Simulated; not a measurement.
# AgSn, PBE: a self-consistent calculation at fixed positions

Program: an electronic-structure code (development build), plane waves with its own PAW datasets. The cell is a known structure type with other elements put in, then strained and with its atoms displaced. It was generated, and needn't be a real material.

## Input

Lengths are in Å, energies in eV and positions fractional. Keys for the starting density, mixing and convergence are left out.

```yaml
crystal:
  lattice:
    - [3.524882, 3.3e-05, 0.00017]
    - [3.3e-05, 3.524721, 0.000194]
    - [0.00017, 0.000194, 3.524446]
  atoms:
    - { symbol: Ag, position: [0.000323, 0.99723, 0.991371] }
    - { symbol: Sn, position: [0.498523, 0.486443, 0.481605] }
kpoints:
  mp_grid: { grid: [5, 5, 5], shift: [0.0, 0.0, 0.0] }
magnetization:
  spin_polarized: false
scf:
  occupations: { method: cold, width: 0.0675 }
  lower_state_search: "off"
hamiltonian:
  pseudopotentials: { kind: paw }
  xc: pbe
basis:
  ecutwfc: 420
```

## Result

- Free energy: -13614.5269 eV per cell, -6807.2634 eV per atom (its zero depends on the PAW datasets)
- Energy extrapolated to zero smearing: -13614.5266 eV per cell
- Valence electrons: 33
- k-points at the start of the run: 63
- Spin: not polarised

Electrons near each atom are the smooth valence density's integral over a sphere (radii in Å: Ag 1.40, Sn 1.40). The spheres may overlap, only waves up to 11 Å⁻¹ are summed, and the values aren't ionic charges.

| Atom | Electrons |
|---|---|
| Ag 1 | 18.02 |
| Sn 2 | 12.16 |

Long-wave Fourier components of the smooth valence density, as its integral over the cell times exp(-iG·r), in electrons:

| h k l | d, Å | Re | Im |
|---|---|---|---|
| 1 0 0 | 3.525 | 4.78 | -0.11 |
| 0 1 0 | 3.525 | 4.81 | -0.54 |
| 0 0 1 | 3.524 | 4.82 | -0.31 |
| 1 1 0 | 2.492 | 17.5 | 0.80 |
| 1 0 1 | 2.492 | 17.5 | 1.40 |
| 0 1 1 | 2.492 | 17.4 | 2.12 |
| 1 -1 0 | 2.492 | 17.5 | -0.72 |
| 1 0 -1 | 2.492 | 17.5 | -1.32 |
| 0 1 -1 | 2.492 | 17.5 | -0.60 |
| 1 1 1 | 2.035 | 3.30 | -0.52 |
| 1 -1 -1 | 2.035 | 3.28 | 0.39 |
| 1 -1 1 | 2.035 | 3.21 | 0.09 |
| 1 1 -1 | 2.035 | 3.20 | -0.22 |
| 2 0 0 | 1.762 | 11.3 | 0.05 |

This state isn't known to be the ground state.
